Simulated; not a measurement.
# Ag2Nb2N4, a composed functional: a self-consistent calculation at fixed positions

Program: an electronic-structure code (development build), plane waves with its own PAW datasets. The cell is a known structure type with other elements put in, at an estimated volume. It was generated, and needn't be a real material.

## Input

Lengths are in Å, energies in eV and positions fractional. Keys for the starting density, mixing and convergence are left out.

```yaml
crystal:
  lattice:
    - [1.575303, 2.728503, 0.0]
    - [-1.575303, 2.728503, 0.0]
    - [0.0, 0.0, 12.070625]
  atoms:
    - { symbol: Ag, position: [0.3333, 0.3334, 0.25] }
    - { symbol: Ag, position: [0.6666, 0.6667, 0.75] }
    - { symbol: Nb, position: [0.0, 0.0, 0.0] }
    - { symbol: Nb, position: [0.0, 0.0, 0.5] }
    - { symbol: "N", position: [0.3333, 0.3334, 0.0818] }
    - { symbol: "N", position: [0.6666, 0.6667, 0.5818] }
    - { symbol: "N", position: [0.3333, 0.3334, 0.4182] }
    - { symbol: "N", position: [0.6667, 0.6667, 0.9182] }
kpoints:
  mp_grid: { grid: [7, 7, 2], shift: [0.0, 0.0, 0.5] }
magnetization:
  spin_polarized: false
scf:
  occupations: { method: fermi_dirac, width: 0.0251 }
  lower_state_search: "off"
hamiltonian:
  pseudopotentials: { kind: paw }
  xc: { exchange: r2scan, correlation: pbesol }
basis:
  ecutwfc: 500
```

## Result

- Free energy: -25914.3178 eV per cell, -3239.2897 eV per atom (its zero depends on the PAW datasets)
- Energy extrapolated to zero smearing: -25914.3178 eV per cell
- Valence electrons: 84
- k-points at the start of the run: 49
- Spin: not polarised

Electrons near each atom are the smooth valence density's integral over a sphere (radii in Å: Ag 1.40, Nb 1.40, N 1.02). The spheres may overlap, only waves up to 11 Å⁻¹ are summed, and the values aren't ionic charges.

| Atom | Electrons |
|---|---|
| Ag 1 | 18.27 |
| Ag 2 | 18.27 |
| Nb 3 | 11.84 |
| Nb 4 | 11.84 |
| N 5 | 5.15 |
| N 6 | 5.15 |
| N 7 | 5.15 |
| N 8 | 5.15 |

Long-wave Fourier components of the smooth valence density, as its integral over the cell times exp(-iG·r), in electrons:

| h k l | d, Å | Re | Im |
|---|---|---|---|
| 0 0 2 | 6.035 | -3.04 | 0.00 |
| 0 0 4 | 3.018 | 32.4 | 0.00 |
| 0 1 0 | 2.728 | -6.34 | 0.01 |
| 1 0 0 | 2.728 | -6.34 | 0.00 |
| 1 1 0 | 2.728 | -6.33 | 0.00 |
| 0 1 1 | 2.661 | -25.2 | 0.01 |
| 0 1 -1 | 2.661 | 25.2 | -0.01 |
| 1 0 1 | 2.661 | -25.2 | -0.01 |
| 1 0 -1 | 2.661 | 25.2 | 0.01 |
| 1 1 1 | 2.661 | 25.2 | 0.00 |
| 1 1 -1 | 2.661 | -25.2 | 0.00 |
| 0 1 2 | 2.486 | 18.3 | 0.00 |
| 0 1 -2 | 2.486 | 18.3 | 0.00 |
| 1 0 2 | 2.486 | 18.3 | 0.00 |

This state isn't known to be the ground state.
